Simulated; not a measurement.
# KBrO3, a composed functional: a self-consistent calculation at fixed positions

Program: an electronic-structure code (development build), plane waves with its own PAW datasets. The cell is strained, with displaced atoms. It was generated, and needn't be a real material.

## Input

Lengths are in Å, energies in eV and positions fractional. Keys for the starting density, mixing and convergence are left out.

```yaml
crystal:
  lattice:
    - [3.039737, 1.728613, 2.677525]
    - [-3.08036, 1.732547, 2.719887]
    - [-0.016904, -3.502455, 2.725035]
  atoms:
    - { symbol: K, position: [0.974735, 0.012779, 0.013335] }
    - { symbol: Br, position: [0.482978, 0.475109, 0.513668] }
    - { symbol: O, position: [0.516499, 0.127257, 0.524049] }
    - { symbol: O, position: [0.520808, 0.55417, 0.129726] }
    - { symbol: O, position: [0.117532, 0.543821, 0.574817] }
kpoints:
  mp_grid: { grid: [3, 3, 3], shift: [0, 0, 0] }
magnetization:
  spin_polarized: false
scf:
  occupations: { method: fermi_dirac }
hamiltonian:
  pseudopotentials: { kind: paw }
  xc:
    exchange: pbe
    correlation: pbe
    exx: { coeff: 0.271, omega: 0.12 }
basis:
  ecutwfc: 420
```

## Result

The hybrid ran on the mesh above. Its free energy and density were then corrected to a 4×4×4 mesh, by adding the change that a PBE run showed between the two meshes.

- Free energy: -6020.2707 eV per cell, -1204.0541 eV per atom (its zero depends on the PAW datasets)
- Valence electrons: 34
- k-points at the start of the run: 14
- Spin: not polarised

Electrons near each atom are the smooth valence density's integral over a sphere (radii in Å: K 1.40, Br 1.40, O 0.95). The spheres may overlap, only waves up to 11 Å⁻¹ are summed, and the values aren't ionic charges.

| Atom | Electrons |
|---|---|
| K 1 | 7.80 |
| Br 2 | 8.62 |
| O 3 | 5.92 |
| O 4 | 5.72 |
| O 5 | 5.81 |

Long-wave Fourier components of the smooth valence density, as the integral over the cell of the density times exp(-iG·r), in electrons:

| h k l | d, Å | Re | Im |
|---|---|---|---|
| 0 1 0 | 4.444 | -4.03 | -1.69 |
| 0 0 1 | 4.419 | -3.87 | -0.86 |
| 1 0 0 | 4.392 | -4.24 | -1.71 |
| 0 1 1 | 3.246 | 6.91 | 4.24 |
| 1 0 1 | 3.209 | 8.18 | 7.44 |
| 1 1 0 | 3.192 | 6.73 | 6.58 |
| 1 -1 0 | 3.060 | 4.36 | 1.13 |
| 0 1 -1 | 3.033 | 4.28 | 2.17 |
| 1 0 -1 | 3.029 | 4.00 | 0.23 |
| 1 1 1 | 2.707 | 6.23 | -12.1 |
| 1 -1 -1 | 2.523 | 10.9 | 7.59 |
| 1 -1 1 | 2.508 | 11.4 | -2.40 |
| 1 1 -1 | 2.483 | 12.3 | -3.21 |
| 0 2 0 | 2.222 | 10.1 | -7.81 |

This state isn't known to be the ground state.
